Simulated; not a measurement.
# Ga3CuHf2, a composed functional: a self-consistent calculation at fixed positions

Program: an electronic-structure code (development build), plane waves with its own PAW datasets. The cell is a known structure type with other elements put in, then strained and with its atoms displaced. It was generated, and needn't be a real material.

## Input

Lengths are in Å, energies in eV and positions fractional. Keys for the starting density, mixing and convergence are left out.

```yaml
crystal:
  lattice:
    - [3.567401, -0.00982, 0.07218]
    - [-0.00982, 3.606639, 0.001259]
    - [0.158192, 0.002759, 7.816327]
  atoms:
    - { symbol: Ga, position: [0.478316, 0.483324, 0.978481] }
    - { symbol: Cu, position: [0.047607, 0.996681, 0.003109] }
    - { symbol: Hf, position: [0.976141, 0.458122, 0.714618] }
    - { symbol: Hf, position: [0.471881, 0.989669, 0.271704] }
    - { symbol: Ga, position: [0.021061, 0.511035, 0.374345] }
    - { symbol: Ga, position: [0.50071, 0.957917, 0.661224] }
kpoints:
  mp_grid: { grid: [5, 5, 3], shift: [0.0, 0.5, 0.5] }
magnetization:
  spin_polarized: false
scf:
  occupations: { method: fermi_dirac }
  lower_state_search: "off"
hamiltonian:
  pseudopotentials: { kind: paw }
  xc:
    exchange: { pbe: { weight: 1.0, kappa: 0.522, mu: 0.2339 } }
    correlation: pbesol
basis:
  ecutwfc: 420
```

## Result

- Free energy: -49479.8284 eV per cell, -8246.6381 eV per atom (its zero depends on the PAW datasets)
- Energy extrapolated to zero smearing: -49479.7399 eV per cell
- Valence electrons: 110
- k-points at the start of the run: 38
- Spin: not polarised

Electrons near each atom are the smooth valence density's integral over a sphere (radii in Å: Ga 1.40, Cu 1.40, Hf 1.40). The spheres may overlap, only waves up to 11 Å⁻¹ are summed, and the values aren't ionic charges.

| Atom | Electrons |
|---|---|
| Ga 1 | 12.33 |
| Cu 2 | 18.76 |
| Hf 3 | 24.33 |
| Hf 4 | 24.11 |
| Ga 5 | 12.39 |
| Ga 6 | 12.48 |

Long-wave Fourier components of the smooth valence density, as its integral over the cell times exp(-iG·r), in electrons:

| h k l | d, Å | Re | Im |
|---|---|---|---|
| 0 0 1 | 7.811 | 6.57 | 2.63 |
| 0 0 2 | 3.906 | -16.3 | -0.12 |
| 0 1 0 | 3.607 | 5.99 | -1.19 |
| 1 0 0 | 3.565 | 5.14 | -7.76 |
| 1 0 1 | 3.294 | -4.91 | 14.2 |
| 0 1 1 | 3.276 | 13.3 | -24.0 |
| 0 1 -1 | 3.273 | 4.62 | 20.8 |
| 1 0 -1 | 3.195 | 8.62 | -23.9 |
| 1 0 2 | 2.688 | 12.7 | -2.40 |
| 0 1 2 | 2.651 | 0.24 | -6.53 |
| 0 1 -2 | 2.649 | 1.06 | 8.87 |
| 0 0 3 | 2.604 | 51.5 | -0.48 |
| 1 0 -2 | 2.582 | 6.37 | -6.81 |
| 1 -1 0 | 2.542 | -25.6 | -1.23 |

This state isn't known to be the ground state.
